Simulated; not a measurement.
# Se4Rh2Ni, r2SCAN: a self-consistent calculation at fixed positions

Program: an electronic-structure code (development build), plane waves with its own PAW datasets. The cell is strained, with displaced atoms. It was generated, and needn't be a real material.

## Input

Lengths are in Å, energies in eV and positions fractional. Keys for the starting density, mixing and convergence are left out.

```yaml
crystal:
  lattice:
    - [-0.000965, 3.656982, -0.010632]
    - [6.190275, -1.830119, 0.020852]
    - [2.985034, 0.015317, -5.563901]
  atoms:
    - { symbol: Se, position: [0.081908, 0.248572, 0.518248] }
    - { symbol: Se, position: [0.853105, 0.745456, 0.453938] }
    - { symbol: Se, position: [0.692858, 0.266365, 0.015314] }
    - { symbol: Se, position: [0.348512, 0.709107, 0.965462] }
    - { symbol: Rh, position: [0.637761, 0.399398, 0.310814] }
    - { symbol: Rh, position: [0.349558, 0.506256, 0.72324] }
    - { symbol: Ni, position: [0.997451, 0.013346, 0.01132] }
kpoints:
  mp_grid: { grid: [5, 4, 3], shift: [0.5, 0.0, 0.5] }
magnetization:
  spin_polarized: false
scf:
  occupations: { method: fermi_dirac }
  lower_state_search: "off"
hamiltonian:
  pseudopotentials: { kind: paw }
  xc: r2scan
basis:
  ecutwfc: 500
```

## Result

- Free energy: -40588.6944 eV per cell, -5798.3849 eV per atom (its zero depends on the PAW datasets)
- Energy extrapolated to zero smearing: -40588.6133 eV per cell
- Valence electrons: 116
- k-points at the start of the run: 31
- Spin: not polarised

Electrons near each atom are the smooth valence density's integral over a sphere (radii in Å: Se 1.40, Rh 1.40, Ni 1.38). The spheres may overlap, only waves up to 11 Å⁻¹ are summed, and the values aren't ionic charges.

| Atom | Electrons |
|---|---|
| Se 1 | 15.60 |
| Se 2 | 15.29 |
| Se 3 | 15.36 |
| Se 4 | 15.04 |
| Rh 5 | 16.76 |
| Rh 6 | 16.68 |
| Ni 7 | 17.59 |

Long-wave Fourier components of the smooth valence density, as the integral over the cell of the density times exp(-iG·r), in electrons:

| h k l | d, Å | Re | Im |
|---|---|---|---|
| 0 0 1 | 5.571 | 8.70 | -1.02 |
| 0 1 0 | 5.462 | -15.2 | -9.74 |
| 0 1 1 | 5.360 | 11.1 | -3.50 |
| 1 -1 0 | 3.471 | 18.8 | 6.10 |
| 1 0 0 | 3.464 | 6.09 | 4.70 |
| 0 1 -1 | 3.216 | 21.1 | 5.25 |
| 1 0 1 | 3.170 | 14.2 | -5.51 |
| 1 -1 -1 | 3.157 | 6.42 | 2.63 |
| 0 1 2 | 3.154 | 16.1 | -5.17 |
| 0 2 1 | 3.094 | 23.5 | -0.73 |
| 0 0 2 | 2.786 | 34.5 | 7.42 |
| 1 -1 1 | 2.772 | -38.9 | 5.82 |
| 1 0 -1 | 2.757 | -28.3 | -0.29 |
| 0 2 0 | 2.731 | -13.6 | 2.67 |

This state isn't known to be the ground state. Spin polarisation was switched off, and a magnetic state may lie much lower.
